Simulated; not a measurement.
# Cs2PdCl4, PBEsol with spin-orbit coupling: a self-consistent calculation at fixed positions

Program: an electronic-structure code (development build), plane waves with its own PAW datasets. The cell is strained, with displaced atoms. It was generated, and needn't be a real material.

## Input

Lengths are in Å, energies in eV and positions fractional. Keys for the starting density, mixing and convergence are left out.

```yaml
crystal:
  lattice:
    - [7.354218, 0.146817, -0.02379]
    - [0.146817, 7.503103, 0.072705]
    - [-0.015011, 0.045875, 4.7584]
  atoms:
    - { symbol: Cs, position: [0.000133, 0.475774, 0.45902] }
    - { symbol: Cs, position: [0.503893, 0.982449, 0.49402] }
    - { symbol: Pd, position: [0.992689, 0.000537, 0.004681], spin: 1, spin_axis: [-0.00315, 0.00964, 0.99995] }
    - { symbol: Cl, position: [0.222478, 0.206141, 0.032539] }
    - { symbol: Cl, position: [0.786427, 0.219734, 0.986476] }
    - { symbol: Cl, position: [0.775418, 0.799454, 0.01868] }
    - { symbol: Cl, position: [0.234689, 0.776855, 0.016581] }
kpoints:
  mp_grid: { grid: [3, 3, 4], shift: [0.5, 0.5, 0.0] }
magnetization:
  noncollinear: true
  spin_orbit: true
scf:
  occupations: { method: fermi_dirac }
hamiltonian:
  pseudopotentials: { kind: paw_fr }
  xc: pbesol
basis:
  ecutwfc: 420
```

## Result

- Free energy: -22341.5340 eV per cell, -3191.6477 eV per atom (its zero depends on the PAW datasets)
- Energy extrapolated to zero smearing: -22341.5338 eV per cell
- Valence electrons: 64
- k-points at the start of the run: 36
- Spin: spinor wavefunctions, with every site's spin moment under 0.01 μB

Electrons near each atom are the smooth valence density's integral over a sphere (radii in Å: Cs 1.40, Pd 1.40, Cl 1.28). The spheres may overlap, only waves up to 11 Å⁻¹ are summed, and the values aren't ionic charges.

| Atom | Electrons |
|---|---|
| Cs 1 | 6.68 |
| Cs 2 | 6.69 |
| Pd 3 | 17.49 |
| Cl 4 | 6.22 |
| Cl 5 | 6.29 |
| Cl 6 | 6.27 |
| Cl 7 | 6.19 |

Long-wave Fourier components of the smooth valence density, as its integral over the cell times exp(-iG·r), in electrons:

| h k l | d, Å | Re | Im |
|---|---|---|---|
| 0 1 0 | 7.498 | 22.6 | -0.38 |
| 1 0 0 | 7.350 | 20.7 | 0.76 |
| 1 1 0 | 5.356 | 4.41 | -1.30 |
| 1 -1 0 | 5.148 | 3.98 | 3.55 |
| 0 0 1 | 4.758 | 25.3 | -3.89 |
| 0 1 1 | 4.053 | 18.4 | 0.31 |
| 1 0 -1 | 4.007 | 18.3 | 2.13 |
| 0 1 -1 | 3.982 | 17.6 | 0.01 |
| 1 0 1 | 3.981 | 15.7 | -1.16 |
| 0 2 0 | 3.749 | 5.64 | 2.24 |
| 2 0 0 | 3.675 | 4.78 | 2.03 |
| 1 1 1 | 3.573 | 21.4 | 3.08 |
| 1 1 -1 | 3.541 | 21.9 | -0.81 |
| 1 -1 -1 | 3.526 | 21.0 | 0.85 |

This state isn't known to be the ground state.
